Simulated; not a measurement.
# CaAuLa, PBE: a self-consistent calculation at fixed positions

Program: an electronic-structure code (development build), plane waves with its own PAW datasets. The cell is a known structure type with other elements put in, then strained and with its atoms displaced. It was generated, and needn't be a real material.

## Input

Lengths are in Å, energies in eV and positions fractional. Keys for the starting density, mixing and convergence are left out.

```yaml
crystal:
  lattice:
    - [0.0148, 3.372858, 3.427322]
    - [3.367594, -0.047762, 3.489884]
    - [3.383822, 3.451648, -0.06399]
  atoms:
    - { symbol: Ca, position: [0.010935, 0.906081, 0.006263] }
    - { symbol: Au, position: [0.308609, 0.276633, 0.145122] }
    - { symbol: La, position: [0.503738, 0.561774, 0.489074] }
kpoints:
  mp_grid: { grid: [5, 5, 5], shift: [0.0, 0.5, 0.5] }
magnetization:
  spin_polarized: false
scf:
  occupations: { method: fermi_dirac }
  lower_state_search: "off"
hamiltonian:
  pseudopotentials: { kind: paw }
  xc: pbe
basis:
  ecutwfc: 420
```

## Result

- Free energy: -21215.9032 eV per cell, -7071.9677 eV per atom (its zero depends on the PAW datasets)
- Energy extrapolated to zero smearing: -21215.8590 eV per cell
- Valence electrons: 40
- k-points at the start of the run: 63
- Spin: not polarised

Electrons near each atom are the smooth valence density's integral over a sphere (radii in Å: Ca 1.40, Au 1.40, La 1.40). The spheres may overlap, only waves up to 11 Å⁻¹ are summed, and the values aren't ionic charges.

| Atom | Electrons |
|---|---|
| Ca 1 | 8.77 |
| Au 2 | 18.13 |
| La 3 | 8.42 |

Long-wave Fourier components of the smooth valence density, as its integral over the cell times exp(-iG·r), in electrons:

| h k l | d, Å | Re | Im |
|---|---|---|---|
| 0 0 1 | 4.021 | 9.80 | -12.0 |
| 0 1 0 | 3.995 | -2.19 | -8.08 |
| 1 1 1 | 3.925 | -1.21 | 19.1 |
| 1 0 0 | 3.902 | -4.12 | -13.5 |
| 1 1 0 | 3.489 | -1.32 | 7.89 |
| 1 0 1 | 3.434 | -1.42 | -4.20 |
| 0 1 1 | 3.368 | -1.61 | -4.37 |
| 0 1 -1 | 2.493 | 12.7 | -5.52 |
| 1 0 -1 | 2.423 | 11.9 | -8.29 |
| 1 2 1 | 2.423 | 13.3 | 1.80 |
| 1 1 2 | 2.416 | 13.2 | 7.74 |
| 2 1 1 | 2.404 | 15.4 | -1.33 |
| 1 -1 0 | 2.394 | 14.8 | -3.61 |
| 1 1 -1 | 2.117 | -5.30 | 0.15 |

This state isn't known to be the ground state.
